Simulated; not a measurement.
# WC, PBEsol with spin-orbit coupling: a self-consistent calculation at fixed positions

Program: an electronic-structure code (development build), plane waves with its own PAW datasets. The cell matches entry 2102286 of the Crystallography Open Database, at 0.973 times its volume per atom.

## Input

Lengths are in Å, energies in eV and positions fractional. Keys for the starting density, mixing and convergence are left out.

```yaml
crystal:
  lattice:
    - [2.87421838, 0.0, 0.0]
    - [-1.43710919, 2.48914961, 0.0]
    - [0.0, 0.0, 2.80357174]
  atoms:
    - { symbol: W, position: [0.0, 0.0, 0.0], spin: 1, spin_axis: [0.0, 0.0, 1.0] }
    - { symbol: C, position: [0.66667, 0.33333, 0.5] }
kpoints:
  mp_grid: { grid: [7, 7, 6], shift: [0.0, 0.0, 0.0] }
magnetization:
  noncollinear: true
  spin_orbit: true
scf:
  occupations: { method: fermi_dirac }
hamiltonian:
  pseudopotentials: { kind: paw_fr }
  xc: pbesol
basis:
  ecutwfc: 420
```

## Result

- Free energy: -10527.8481 eV per cell, -5263.9240 eV per atom (its zero depends on the PAW datasets)
- Energy extrapolated to zero smearing: -10527.8412 eV per cell
- Valence electrons: 18
- k-points at the start of the run: 48
- Spin: spinor wavefunctions, with every site's spin moment under 0.01 μB

Electrons near each atom are the smooth valence density's integral over a sphere (radii in Å: W 1.40, C 1.06). The spheres may overlap, only waves up to 11 Å⁻¹ are summed, and the values aren't ionic charges.

| Atom | Electrons |
|---|---|
| W 1 | 13.15 |
| C 2 | 4.15 |

Long-wave Fourier components of the smooth valence density, as its integral over the cell times exp(-iG·r), in electrons:

| h k l | d, Å | Re | Im |
|---|---|---|---|
| 0 0 1 | 2.804 | 4.56 | 0.00 |
| 0 1 0 | 2.489 | 4.78 | -1.59 |
| 1 0 0 | 2.489 | 4.78 | 1.59 |
| 1 -1 0 | 2.489 | 4.78 | -1.59 |
| 0 1 1 | 1.861 | 3.81 | 0.89 |
| 0 1 -1 | 1.861 | 3.81 | 0.89 |
| 1 0 1 | 1.861 | 3.81 | -0.89 |
| 1 0 -1 | 1.861 | 3.81 | -0.89 |
| 1 -1 1 | 1.861 | 3.81 | 0.89 |
| 1 -1 -1 | 1.861 | 3.81 | 0.89 |
| 1 1 0 | 1.437 | 1.96 | 0.00 |
| 1 -2 0 | 1.437 | 1.96 | 0.00 |
| 2 -1 0 | 1.437 | 1.96 | 0.00 |
| 0 0 2 | 1.402 | 1.76 | 0.00 |

This state isn't known to be the ground state.
